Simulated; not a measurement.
# O8Si6, PBE: a self-consistent calculation at fixed positions

Program: an electronic-structure code (development build), plane waves with its own PAW datasets. The cell is disordered. It was generated, and needn't be a real material.

## Input

Lengths are in Å, energies in eV and positions fractional. Keys for the starting density, mixing and convergence are left out.

```yaml
crystal:
  lattice:
    - [5.57577, 0.061563, -0.284853]
    - [-0.533714, 5.745272, -0.584281]
    - [-0.829072, 0.438415, 4.749469]
  atoms:
    - { symbol: O, position: [0.870234, 0.790049, 0.489237] }
    - { symbol: O, position: [0.421711, 0.135166, 0.545029] }
    - { symbol: O, position: [0.753323, 0.164258, 0.882403] }
    - { symbol: O, position: [0.198841, 0.876571, 0.277062] }
    - { symbol: O, position: [0.887479, 0.88492, 0.024346] }
    - { symbol: O, position: [0.260419, 0.895029, 0.80573] }
    - { symbol: Si, position: [0.286828, 0.262796, 0.93912] }
    - { symbol: Si, position: [0.942046, 0.521675, 0.939823] }
    - { symbol: Si, position: [0.655345, 0.467899, 0.286628] }
    - { symbol: Si, position: [0.998799, 0.187623, 0.321659] }
    - { symbol: Si, position: [0.571445, 0.970606, 0.205258] }
    - { symbol: Si, position: [0.191038, 0.569813, 0.551745] }
    - { symbol: O, position: [0.583445, 0.875524, 0.736097] }
    - { symbol: O, position: [0.556994, 0.429562, 0.707735] }
kpoints:
  mp_grid: { grid: [4, 3, 4], shift: [0.5, 0.0, 0.0] }
magnetization:
  spin_polarized: false
scf:
  occupations: { method: fermi_dirac }
  lower_state_search: "off"
hamiltonian:
  pseudopotentials: { kind: paw }
  xc: pbe
basis:
  ecutwfc: 420
```

## Result

- Free energy: -8325.5233 eV per cell, -594.6802 eV per atom (its zero depends on the PAW datasets)
- Energy extrapolated to zero smearing: -8325.3870 eV per cell
- Valence electrons: 72
- k-points at the start of the run: 24
- Spin: not polarised

Electrons near each atom are the smooth valence density's integral over a sphere (radii in Å: O 0.95, Si 1.40). The spheres may overlap, only waves up to 11 Å⁻¹ are summed, and the values aren't ionic charges.

| Atom | Electrons |
|---|---|
| O 1 | 5.46 |
| O 2 | 5.41 |
| O 3 | 5.45 |
| O 4 | 5.46 |
| O 5 | 5.44 |
| O 6 | 5.43 |
| Si 7 | 3.25 |
| Si 8 | 3.20 |
| Si 9 | 3.11 |
| Si 10 | 3.25 |
| Si 11 | 3.15 |
| Si 12 | 3.18 |
| O 13 | 5.33 |
| O 14 | 5.49 |

Long-wave Fourier components of the smooth valence density, as its integral over the cell times exp(-iG·r), in electrons:

| h k l | d, Å | Re | Im |
|---|---|---|---|
| 0 1 0 | 5.782 | 14.8 | 5.05 |
| 1 0 0 | 5.431 | -3.55 | 3.65 |
| 0 0 1 | 4.722 | -0.95 | 9.86 |
| 1 -1 0 | 4.118 | -0.58 | -10.6 |
| 1 0 -1 | 4.030 | 8.27 | 15.3 |
| 1 1 0 | 3.816 | 2.10 | 5.57 |
| 0 1 -1 | 3.676 | 0.33 | -1.39 |
| 0 1 1 | 3.639 | 5.48 | -1.71 |
| 1 -1 -1 | 3.383 | -0.41 | 9.58 |
| 1 1 -1 | 3.235 | 7.28 | 0.39 |
| 1 0 1 | 3.229 | 1.45 | -6.63 |
| 0 2 0 | 2.891 | -0.56 | 13.7 |
| 1 -1 1 | 2.884 | -4.49 | 3.84 |
| 1 1 1 | 2.758 | 6.84 | -0.99 |

This state isn't known to be the ground state.
